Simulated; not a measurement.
# F2Se2Er2, PBE with spin-orbit coupling: a self-consistent calculation at fixed positions

Program: an electronic-structure code (development build), plane waves with its own PAW datasets. The cell is a known structure type with other elements put in, at an estimated volume. It was generated, and needn't be a real material.

## Input

Lengths are in Å, energies in eV and positions fractional. Keys for the starting density, mixing and convergence are left out.

```yaml
crystal:
  lattice:
    - [3.800802, 0.0, 0.0]
    - [0.0, 3.800802, 0.0]
    - [0.0, 0.0, 6.912893]
  atoms:
    - { symbol: F, position: [0.75, 0.25, 0.0] }
    - { symbol: F, position: [0.25, 0.75, 0.0] }
    - { symbol: Se, position: [0.25, 0.25, 0.6449] }
    - { symbol: Se, position: [0.75, 0.75, 0.3551] }
    - { symbol: Er, position: [0.25, 0.25, 0.22864], spin: 3, spin_axis: [1.0, 0.0, 0.0] }
    - { symbol: Er, position: [0.75, 0.75, 0.77136], spin: 3, spin_axis: [1.0, 0.0, 0.0] }
kpoints:
  mp_grid: { grid: [5, 5, 3], shift: [0.0, 0.0, 0.5] }
magnetization:
  noncollinear: true
  spin_orbit: true
scf:
  occupations: { method: fermi_dirac }
hamiltonian:
  pseudopotentials: { kind: paw_fr }
  xc: pbe
basis:
  ecutwfc: 420
```

## Result

- Free energy: -36768.3285 eV per cell, -6128.0548 eV per atom (its zero depends on the PAW datasets)
- Energy extrapolated to zero smearing: -36768.2635 eV per cell
- Valence electrons: 90
- k-points at the start of the run: 75 (the crystal's symmetry wasn't imposed)
- Spin: spinor wavefunctions
- Total spin moment of the cell: about (5.0, 0.0, 0.0) μB

Electrons near each atom are the smooth valence density's integral over a sphere (radii in Å: F 0.96, Se 1.40, Er 1.40). The spheres may overlap, only waves up to 11 Å⁻¹ are summed, and the values aren't ionic charges. The spin moments are the program's own, under a smooth weight round each atom that overlaps its neighbours', so an atom can show some of a neighbour's spin and they needn't add up to the total.

| Atom | Electrons | Spin moment (x, y, z), μB |
|---|---|---|
| F 1 | 6.73 | 0.04, 0.00, 0.00 |
| F 2 | 6.73 | 0.04, 0.00, 0.00 |
| Se 3 | 15.21 | 0.04, 0.00, 0.00 |
| Se 4 | 15.21 | 0.04, 0.00, 0.00 |
| Er 5 | 19.87 | 2.36, 0.00, 0.00 |
| Er 6 | 19.87 | 2.36, 0.00, 0.00 |

Long-wave Fourier components of the smooth valence density, as the integral over the cell of the density times exp(-iG·r), in electrons:

| h k l | d, Å | Re | Im |
|---|---|---|---|
| 0 0 1 | 6.913 | 0.53 | 0.00 |
| 0 0 2 | 3.456 | -24.5 | 0.00 |
| 0 1 1 | 3.331 | -12.0 | 0.00 |
| 0 1 -1 | 3.331 | 12.0 | 0.00 |
| 1 0 1 | 3.331 | -12.0 | 0.00 |
| 1 0 -1 | 3.331 | 12.0 | 0.00 |
| 1 1 0 | 2.688 | -36.7 | 0.00 |
| 1 -1 0 | 2.688 | 36.7 | 0.00 |
| 0 1 2 | 2.557 | -25.7 | 0.00 |
| 0 1 -2 | 2.557 | 25.6 | 0.00 |
| 1 0 2 | 2.557 | -25.6 | 0.00 |
| 1 0 -2 | 2.557 | 25.6 | 0.00 |
| 1 1 1 | 2.505 | 18.2 | 0.00 |
| 1 1 -1 | 2.505 | 18.2 | 0.00 |

This state isn't known to be the ground state. An open f shell has many self-consistent states, and a run often ends in a higher one.
